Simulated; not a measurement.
# S2LaNa, a composed functional: a self-consistent calculation at fixed positions

Program: an electronic-structure code (development build), plane waves with its own PAW datasets. The cell is a known structure type with other elements put in, at an estimated volume. It was generated, and needn't be a real material.

## Input

Lengths are in Å, energies in eV and positions fractional. Keys for the starting density, mixing and convergence are left out.

```yaml
crystal:
  lattice:
    - [4.040552, 0.0, 0.0]
    - [-2.020276, 3.499222, 0.0]
    - [-2.020276, 1.166407, 6.889266]
  atoms:
    - { symbol: S, position: [0.26, 0.74, 0.78] }
    - { symbol: S, position: [0.74, 0.26, 0.22] }
    - { symbol: La, position: [0.0, 0.0, 0.0] }
    - { symbol: Na, position: [0.5, 0.5, 0.5] }
kpoints:
  mp_grid: { grid: [5, 5, 3], shift: [0.5, 0.5, 0.5] }
magnetization:
  spin_polarized: false
scf:
  occupations: { method: fermi_dirac, width: 0.0226 }
  lower_state_search: "off"
hamiltonian:
  pseudopotentials: { kind: paw }
  xc:
    exchange: { pbe: { weight: 1.0, kappa: 0.47, mu: 0.1002 } }
    correlation: lda
basis:
  ecutwfc: 420
```

## Result

- Free energy: -9461.3196 eV per cell, -2365.3299 eV per atom (its zero depends on the PAW datasets)
- Energy extrapolated to zero smearing: -9461.3196 eV per cell
- Valence electrons: 32
- k-points at the start of the run: 24
- Spin: not polarised

Electrons near each atom are the smooth valence density's integral over a sphere (radii in Å: S 1.32, La 1.40, Na 1.40). The spheres may overlap, only waves up to 11 Å⁻¹ are summed, and the values aren't ionic charges.

| Atom | Electrons |
|---|---|
| S 1 | 5.44 |
| S 2 | 5.44 |
| La 3 | 8.31 |
| Na 4 | 8.21 |

Long-wave Fourier components of the smooth valence density, as its integral over the cell times exp(-iG·r), in electrons:

| h k l | d, Å | Re | Im |
|---|---|---|---|
| 0 0 1 | 6.889 | 2.48 | 0.00 |
| 0 1 0 | 3.450 | -2.47 | 0.00 |
| 1 0 0 | 3.450 | -2.47 | 0.00 |
| 1 -1 -1 | 3.450 | -2.47 | 0.00 |
| 0 0 2 | 3.445 | 5.78 | 0.00 |
| 0 1 1 | 3.314 | 5.32 | 0.00 |
| 1 0 -1 | 3.314 | 5.32 | 0.00 |
| 1 -1 0 | 3.314 | 5.32 | 0.00 |
| 1 0 1 | 2.897 | 15.3 | 0.00 |
| 0 1 -1 | 2.897 | 15.3 | 0.00 |
| 1 -1 -2 | 2.897 | 15.3 | 0.00 |
| 0 1 2 | 2.671 | -4.44 | 0.00 |
| 1 0 -2 | 2.671 | -4.44 | 0.00 |
| 1 -1 1 | 2.671 | -4.44 | 0.00 |

This state isn't known to be the ground state.
